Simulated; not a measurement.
# Zr4C4, Hartree-Fock: a self-consistent calculation at fixed positions

Program: an electronic-structure code (development build), plane waves with its own PAW datasets. The cell is strained, with displaced atoms. It was generated, and needn't be a real material.

## Input

Lengths are in Å, energies in eV and positions fractional. Keys for the starting density, mixing and convergence are left out.

```yaml
crystal:
  lattice:
    - [-4.614463, 0.037262, -0.024468]
    - [0.024468, -0.064785, 4.729234]
    - [2.282204, 4.614816, 2.312066]
  atoms:
    - { symbol: Zr, position: [0.997552, 0.007169, 0.998172] }
    - { symbol: Zr, position: [0.509683, 0.499934, 0.005335] }
    - { symbol: Zr, position: [0.74774, 0.749635, 0.500359] }
    - { symbol: Zr, position: [0.246212, 0.253439, 0.501419] }
    - { symbol: C, position: [0.750942, 0.244895, 0.501141] }
    - { symbol: C, position: [0.260371, 0.748766, 0.50392] }
    - { symbol: C, position: [0.998397, 0.493779, 0.004416] }
    - { symbol: C, position: [0.497597, 0.004767, 0.999623] }
kpoints:
  mp_grid: { grid: [3, 3, 2], shift: [0, 0, 0] }
magnetization:
  spin_polarized: false
scf:
  occupations: { method: fermi_dirac }
hamiltonian:
  pseudopotentials: { kind: paw }
  xc: hf
basis:
  ecutwfc: 420
```

## Result

The hybrid ran on the mesh above. Its free energy and density were then corrected to a 4×4×4 mesh, by adding the change that a PBE run showed between the two meshes.

- Free energy: -17536.8815 eV per cell, -2192.1102 eV per atom (its zero depends on the PAW datasets)
- Valence electrons: 64
- k-points at the start of the run: 10
- Spin: not polarised

Electrons near each atom are the smooth valence density's integral over a sphere (radii in Å: Zr 1.40, C 1.06). The spheres may overlap, only waves up to 11 Å⁻¹ are summed, and the values aren't ionic charges.

| Atom | Electrons |
|---|---|
| Zr 1 | 10.09 |
| Zr 2 | 10.11 |
| Zr 3 | 10.09 |
| Zr 4 | 10.11 |
| C 5 | 4.04 |
| C 6 | 4.02 |
| C 7 | 4.03 |
| C 8 | 4.03 |

Long-wave Fourier components of the smooth valence density, as its integral over the cell times exp(-iG·r), in electrons:

| h k l | d, Å | Re | Im |
|---|---|---|---|
| 0 0 1 | 4.664 | 0.00 | -0.07 |
| 0 1 0 | 4.264 | -0.12 | -0.60 |
| 0 1 1 | 4.171 | 0.10 | -0.14 |
| 1 0 0 | 4.162 | -0.11 | 0.60 |
| 1 0 -1 | 4.110 | 0.01 | 0.33 |
| 1 -1 -1 | 3.319 | 0.00 | -0.68 |
| 1 1 0 | 3.285 | -0.02 | -0.91 |
| 1 -1 0 | 2.744 | 11.6 | 0.52 |
| 1 1 -1 | 2.696 | 11.4 | -0.34 |
| 1 1 1 | 2.676 | 11.3 | -0.41 |
| 1 -1 -2 | 2.666 | 11.2 | 0.58 |
| 0 1 -1 | 2.631 | 0.07 | -0.66 |
| 1 0 1 | 2.598 | 0.17 | 0.50 |
| 0 1 2 | 2.566 | -0.05 | 0.19 |

This state isn't known to be the ground state.
